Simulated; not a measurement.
# Mn2Pt2, r2SCAN +U with spin-orbit coupling: a self-consistent calculation at fixed positions

Program: an electronic-structure code (development build), plane waves with its own PAW datasets. The cell is a known structure type with other elements put in, at an estimated volume. It was generated, and needn't be a real material.

## Input

Lengths are in Å, energies in eV and positions fractional. Keys for the starting density, mixing and convergence are left out.

```yaml
crystal:
  lattice:
    - [3.963987, 0.0, 0.0]
    - [0.0, 3.963987, 0.0]
    - [0.0, 0.0, 3.745994]
  atoms:
    - { symbol: Mn, position: [0.0, 0.5, 0.5] }
    - { symbol: Mn, position: [0.5, 0.0, 0.5] }
    - { symbol: Pt, position: [0.0, 0.0, 0.0] }
    - { symbol: Pt, position: [0.5, 0.5, 0.0] }
kpoints:
  mp_grid: { grid: [5, 5, 5], shift: [0.0, 0.0, 0.5] }
magnetization:
  noncollinear: true
  spin_orbit: true
scf:
  occupations: { method: fermi_dirac }
hamiltonian:
  pseudopotentials: { kind: paw_fr }
  xc: r2scan
  hubbard:
    projectors: all-electron-ortho-atomic
    sites: [{ species: Pt, l: d, u_eff: 5.05 }]
basis:
  ecutwfc: 500
```

## Result

- Free energy: -32823.4878 eV per cell, -8205.8720 eV per atom (its zero depends on the PAW datasets)
- Energy extrapolated to zero smearing: -32823.3397 eV per cell
- Valence electrons: 66
- k-points at the start of the run: 18
- Spin: spinor wavefunctions, with every site's spin moment under 0.01 μB

Electrons near each atom are the smooth valence density's integral over a sphere (radii in Å: Mn 1.40, Pt 1.40). The spheres may overlap, only waves up to 11 Å⁻¹ are summed, and the values aren't ionic charges.

| Atom | Electrons |
|---|---|
| Mn 1 | 14.37 |
| Mn 2 | 14.37 |
| Pt 3 | 17.16 |
| Pt 4 | 17.16 |

Eigenvalues of the Hubbard occupation matrices (spin and orbital together):

- Pt 3 5d: 0.88 0.88 0.89 0.89 0.90 0.90 0.95 0.95 0.95 0.95
- Pt 4 5d: 0.88 0.88 0.89 0.89 0.90 0.90 0.95 0.95 0.95 0.95

Long-wave Fourier components of the smooth valence density, as its integral over the cell times exp(-iG·r), in electrons:

| h k l | d, Å | Re | Im |
|---|---|---|---|
| 0 0 1 | 3.746 | 2.60 | 0.00 |
| 1 1 0 | 2.803 | 0.65 | 0.00 |
| 1 -1 0 | 2.803 | 0.65 | 0.00 |
| 1 1 1 | 2.244 | 32.0 | 0.00 |
| 1 1 -1 | 2.244 | 32.0 | 0.00 |
| 1 -1 1 | 2.244 | 32.0 | 0.00 |
| 1 -1 -1 | 2.244 | 32.0 | 0.00 |
| 0 2 0 | 1.982 | 27.3 | 0.00 |
| 2 0 0 | 1.982 | 27.3 | 0.00 |
| 0 0 2 | 1.873 | 25.2 | 0.00 |
| 0 2 1 | 1.752 | -3.04 | 0.00 |
| 0 2 -1 | 1.752 | -3.04 | 0.00 |
| 2 0 1 | 1.752 | -3.04 | 0.00 |
| 2 0 -1 | 1.752 | -3.04 | 0.00 |

A later search on this cell and these settings reached a lower state, so the state above isn't the ground state.
